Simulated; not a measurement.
# TaS3, r2SCAN: a self-consistent calculation at fixed positions

Program: an electronic-structure code (development build), plane waves with its own PAW datasets. The cell is a known structure type with other elements put in, at an estimated volume. It was generated, and needn't be a real material.

## Input

Lengths are in Å, energies in eV and positions fractional. Keys for the starting density, mixing and convergence are left out.

```yaml
crystal:
  lattice:
    - [0.0, 4.180417, 0.0]
    - [4.180417, 0.0, 0.0]
    - [2.090208, 2.090208, -4.647193]
  atoms:
    - { symbol: Ta, position: [0.5, 0.5, 0.0] }
    - { symbol: S, position: [0.0, 0.0, 0.0] }
    - { symbol: S, position: [0.75, 0.25, 0.5] }
    - { symbol: S, position: [0.25, 0.75, 0.5] }
kpoints:
  mp_grid: { grid: [5, 5, 4], shift: [0.5, 0.5, 0.5] }
magnetization:
  spin_polarized: false
scf:
  occupations: { method: fermi_dirac, width: 0.031 }
  lower_state_search: "off"
hamiltonian:
  pseudopotentials: { kind: paw }
  xc: r2scan
basis:
  ecutwfc: 500
```

## Result

- Free energy: -12658.6843 eV per cell, -3164.6711 eV per atom (its zero depends on the PAW datasets)
- Energy extrapolated to zero smearing: -12658.6764 eV per cell
- Valence electrons: 31
- k-points at the start of the run: 30
- Spin: not polarised

Electrons near each atom are the smooth valence density's integral over a sphere (radii in Å: Ta 1.40, S 1.32). The spheres may overlap, only waves up to 11 Å⁻¹ are summed, and the values aren't ionic charges.

| Atom | Electrons |
|---|---|
| Ta 1 | 10.45 |
| S 2 | 5.16 |
| S 3 | 4.99 |
| S 4 | 4.99 |

Long-wave Fourier components of the smooth valence density, as its integral over the cell times exp(-iG·r), in electrons:

| h k l | d, Å | Re | Im |
|---|---|---|---|
| 0 0 1 | 4.647 | 5.02 | 0.00 |
| 0 1 0 | 3.812 | -4.41 | 0.00 |
| 0 1 1 | 3.812 | -4.41 | 0.00 |
| 1 0 0 | 3.812 | -4.41 | 0.00 |
| 1 0 1 | 3.812 | -4.41 | 0.00 |
| 1 1 1 | 2.956 | 3.82 | 0.00 |
| 1 -1 0 | 2.956 | 3.82 | 0.00 |
| 1 1 0 | 2.494 | 10.2 | 0.00 |
| 1 1 2 | 2.494 | 10.2 | 0.00 |
| 1 -1 1 | 2.494 | 10.2 | 0.00 |
| 1 -1 -1 | 2.494 | 10.2 | 0.00 |
| 0 1 2 | 2.489 | -3.26 | 0.00 |
| 0 1 -1 | 2.489 | -3.26 | 0.00 |
| 1 0 2 | 2.489 | -3.26 | 0.00 |

This state isn't known to be the ground state.
